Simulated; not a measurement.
# Dy6Ge4N4, r2SCAN: a self-consistent calculation at fixed positions

Program: an electronic-structure code (development build), plane waves with its own PAW datasets. The cell is a known structure type with other elements put in, at an estimated volume. It was generated, and needn't be a real material.

## Input

Lengths are in Å, energies in eV and positions fractional. Keys for the starting density, mixing and convergence are left out.

```yaml
crystal:
  lattice:
    - [8.750937, 0.0, 0.0]
    - [0.0, 3.762167, 0.0]
    - [-3.565174, 0.0, 8.641202]
  atoms:
    - { symbol: Dy, position: [0.3165, 0.25, 0.9442] }
    - { symbol: Dy, position: [0.6835, 0.75, 0.0558] }
    - { symbol: Dy, position: [0.5202, 0.25, 0.6701] }
    - { symbol: Dy, position: [0.4798, 0.75, 0.3299] }
    - { symbol: Dy, position: [0.1175, 0.25, 0.3522] }
    - { symbol: Dy, position: [0.8825, 0.75, 0.6478] }
    - { symbol: Ge, position: [0.758, 0.25, 0.3485] }
    - { symbol: Ge, position: [0.242, 0.75, 0.6515] }
    - { symbol: Ge, position: [0.9155, 0.25, 0.9441] }
    - { symbol: Ge, position: [0.0845, 0.75, 0.0559] }
    - { symbol: "N", position: [0.6804, 0.25, 0.5108] }
    - { symbol: "N", position: [0.3196, 0.75, 0.4892] }
    - { symbol: "N", position: [0.5733, 0.25, 0.1784] }
    - { symbol: "N", position: [0.4267, 0.75, 0.8216] }
kpoints:
  mp_grid: { grid: [3, 5, 2], shift: [0.5, 0.5, 0.0] }
magnetization:
  spin_polarized: false
scf:
  occupations: { method: gaussian, width: 0.0265 }
  lower_state_search: standard
hamiltonian:
  pseudopotentials: { kind: paw }
  xc: r2scan
basis:
  ecutwfc: 500
```

## Result

- Free energy: -82444.5659 eV per cell, -5888.8976 eV per atom (its zero depends on the PAW datasets)
- Energy extrapolated to zero smearing: -82444.5393 eV per cell
- Valence electrons: 196
- k-points at the start of the run: 12
- Spin: not polarised

Electrons near each atom are the smooth valence density's integral over a sphere (radii in Å: Dy 1.40, Ge 1.40, N 1.02). The spheres may overlap, only waves up to 11 Å⁻¹ are summed, and the values aren't ionic charges.

| Atom | Electrons |
|---|---|
| Dy 1 | 17.82 |
| Dy 2 | 17.82 |
| Dy 3 | 17.84 |
| Dy 4 | 17.84 |
| Dy 5 | 17.79 |
| Dy 6 | 17.79 |
| Ge 7 | 13.78 |
| Ge 8 | 13.78 |
| Ge 9 | 13.10 |
| Ge 10 | 13.10 |
| N 11 | 4.86 |
| N 12 | 4.86 |
| N 13 | 4.94 |
| N 14 | 4.94 |

Long-wave Fourier components of the smooth valence density, as its integral over the cell times exp(-iG·r), in electrons:

| h k l | d, Å | Re | Im |
|---|---|---|---|
| 0 0 1 | 8.641 | -1.08 | 0.00 |
| 1 0 0 | 8.089 | -12.8 | 0.00 |
| 1 0 -1 | 7.503 | 0.48 | 0.00 |
| 1 0 1 | 5.026 | 15.0 | 0.00 |
| 1 0 -2 | 4.611 | -0.34 | 0.00 |
| 2 0 -1 | 4.356 | 32.2 | 0.00 |
| 0 0 2 | 4.321 | 11.6 | 0.00 |
| 2 0 0 | 4.045 | 0.24 | 0.00 |
| 2 0 -2 | 3.752 | -10.9 | 0.00 |
| 0 1 1 | 3.449 | -4.36 | 0.00 |
| 0 1 -1 | 3.449 | 4.36 | 0.00 |
| 1 1 0 | 3.411 | 1.49 | 0.00 |
| 1 -1 0 | 3.411 | -1.49 | 0.00 |
| 1 1 -1 | 3.363 | 11.1 | 0.00 |

This state isn't known to be the ground state.
